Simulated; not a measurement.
# OCCl4, a composed functional: a self-consistent calculation at fixed positions

Program: an electronic-structure code (development build), plane waves with its own PAW datasets. The system is an isolated atom, molecule or cluster in a periodic box.

## Input

Lengths are in Å, energies in eV and positions fractional. Keys for the starting density, mixing and convergence are left out.

```yaml
crystal:
  lattice:
    - [12.177867, 0.0, 0.0]
    - [0.0, 11.839313, 0.0]
    - [0.0, 0.0, 12.110491]
  atoms:
    - { symbol: O, position: [0.451207357, 0.524306026, 0.423924003] }
    - { symbol: C, position: [0.534507405, 0.486382249, 0.50608967] }
    - { symbol: Cl, position: [0.379654959, 0.39823772, 0.381767155] }
    - { symbol: Cl, position: [0.599212985, 0.609488504, 0.563300407] }
    - { symbol: Cl, position: [0.447776193, 0.423332159, 0.618232845] }
    - { symbol: Cl, position: [0.620345041, 0.390511496, 0.461440111] }
kpoints:
  mp_grid: { grid: [1, 1, 1], shift: [0, 0, 0] }
magnetization:
  spin_polarized: false
scf:
  occupations: { method: fermi_dirac }
hamiltonian:
  pseudopotentials: { kind: paw }
  xc: { preset: r2scan0, exx: 0.098 }
basis:
  ecutwfc: 500
```

## Result

- Free energy: -5151.6083 eV per cell, -858.6014 eV per atom (its zero depends on the PAW datasets)
- Valence electrons: 38
- k-points at the start of the run: 1
- Spin: not polarised

Electrons near each atom are the smooth valence density's integral over a sphere (radii in Å: O 0.95, C 1.06, Cl 1.28). The spheres may overlap, only waves up to 11 Å⁻¹ are summed, and the values aren't ionic charges.

| Atom | Electrons |
|---|---|
| O 1 | 5.65 |
| C 2 | 4.34 |
| Cl 3 | 6.18 |
| Cl 4 | 6.30 |
| Cl 5 | 6.27 |
| Cl 6 | 6.53 |

Long-wave Fourier components of the smooth valence density, as the integral over the cell of the density times exp(-iG·r), in electrons:

| h k l | d, Å | Re | Im |
|---|---|---|---|
| 1 0 0 | 12.178 | -30.9 | 0.72 |
| 0 0 1 | 12.111 | -31.5 | -1.52 |
| 0 1 0 | 11.839 | -31.2 | -6.45 |
| 1 0 1 | 8.587 | 22.8 | -1.60 |
| 1 0 -1 | 8.587 | 28.4 | -2.62 |
| 1 1 0 | 8.489 | 22.9 | 4.75 |
| 1 -1 0 | 8.489 | 28.5 | -4.64 |
| 0 1 1 | 8.466 | 23.3 | 6.03 |
| 0 1 -1 | 8.466 | 28.5 | 3.31 |
| 1 1 1 | 6.951 | -16.0 | -3.29 |
| 1 1 -1 | 6.951 | -23.2 | -1.08 |
| 1 -1 1 | 6.951 | -22.3 | 4.43 |
| 1 -1 -1 | 6.951 | -23.8 | 4.48 |
| 2 0 0 | 6.089 | 14.9 | -0.13 |

This state isn't known to be the ground state.
